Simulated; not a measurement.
# BaEu2NiO5, r2SCAN: a self-consistent calculation at fixed positions

Program: an electronic-structure code (development build), plane waves with its own PAW datasets. The cell is a slab in vacuum. It was generated, and needn't be a real material.

## Input

Lengths are in Å, energies in eV and positions fractional. Keys for the starting density, mixing and convergence are left out.

```yaml
crystal:
  lattice:
    - [6.09446, 0.0, 0.0]
    - [2.631265, -6.082589, 0.0]
    - [0.0, 0.0, 20.15794079]
  atoms:
    - { symbol: Ba, position: [0.920423, 0.12466, 0.53866497] }
    - { symbol: Eu, position: [0.668514, 0.710794, 0.57832995] }
    - { symbol: Eu, position: [0.285393, 0.471537, 0.52695448] }
    - { symbol: Ni, position: [0.537063, 0.009821, 0.45823735] }
    - { symbol: O, position: [0.103291, 0.270253, 0.42167006] }
    - { symbol: O, position: [0.571363, 0.28836, 0.43574775] }
    - { symbol: O, position: [0.804, 0.793073, 0.48957357] }
    - { symbol: O, position: [0.370304, 0.771384, 0.48109804] }
    - { symbol: O, position: [0.435707, 0.095865, 0.54999599] }
kpoints:
  mp_grid: { grid: [3, 3, 1], shift: [0.0, 0.5, 0.0] }
magnetization:
  spin_polarized: false
scf:
  occupations: { method: gaussian, width: 0.2625 }
hamiltonian:
  pseudopotentials: { kind: paw }
  xc: r2scan
efield:
  axis: 3
  dipole_correction: true
  amplitude: -0.268
basis:
  ecutwfc: 500
```

## Result

- Free energy: -32193.5970 eV per cell, -3577.0663 eV per atom (its zero depends on the PAW datasets)
- Energy extrapolated to zero smearing: -32193.3971 eV per cell
- Valence electrons: 92
- k-points at the start of the run: 5
- Spin: not polarised

Electrons near each atom are the smooth valence density's integral over a sphere (radii in Å: Ba 1.40, Eu 1.40, Ni 1.38, O 0.95). The spheres may overlap, only waves up to 11 Å⁻¹ are summed, and the values aren't ionic charges.

| Atom | Electrons |
|---|---|
| Ba 1 | 7.34 |
| Eu 2 | 14.85 |
| Eu 3 | 14.65 |
| Ni 4 | 17.76 |
| O 5 | 5.25 |
| O 6 | 5.41 |
| O 7 | 5.67 |
| O 8 | 5.47 |
| O 9 | 5.61 |

Long-wave Fourier components of the smooth valence density, as its integral over the cell times exp(-iG·r), in electrons:

| h k l | d, Å | Re | Im |
|---|---|---|---|
| 0 0 1 | 20.158 | -86.1 | 3.79 |
| 0 0 2 | 10.079 | 70.2 | -5.75 |
| 0 0 3 | 6.719 | -48.7 | 5.29 |
| 0 1 0 | 6.083 | 8.94 | 1.81 |
| 0 1 1 | 5.823 | -16.7 | -6.46 |
| 0 1 -1 | 5.823 | -0.99 | 3.10 |
| 1 0 0 | 5.593 | -27.3 | 3.48 |
| 1 0 1 | 5.390 | 22.6 | -2.02 |
| 1 0 -1 | 5.390 | 29.1 | -2.71 |
| 1 1 0 | 5.296 | -25.0 | 7.32 |
| 0 1 2 | 5.208 | 21.4 | 10.4 |
| 0 1 -2 | 5.208 | -4.64 | -7.47 |
| 1 1 1 | 5.122 | 25.8 | -8.60 |
| 1 1 -1 | 5.122 | 20.2 | -7.66 |

This state isn't known to be the ground state.
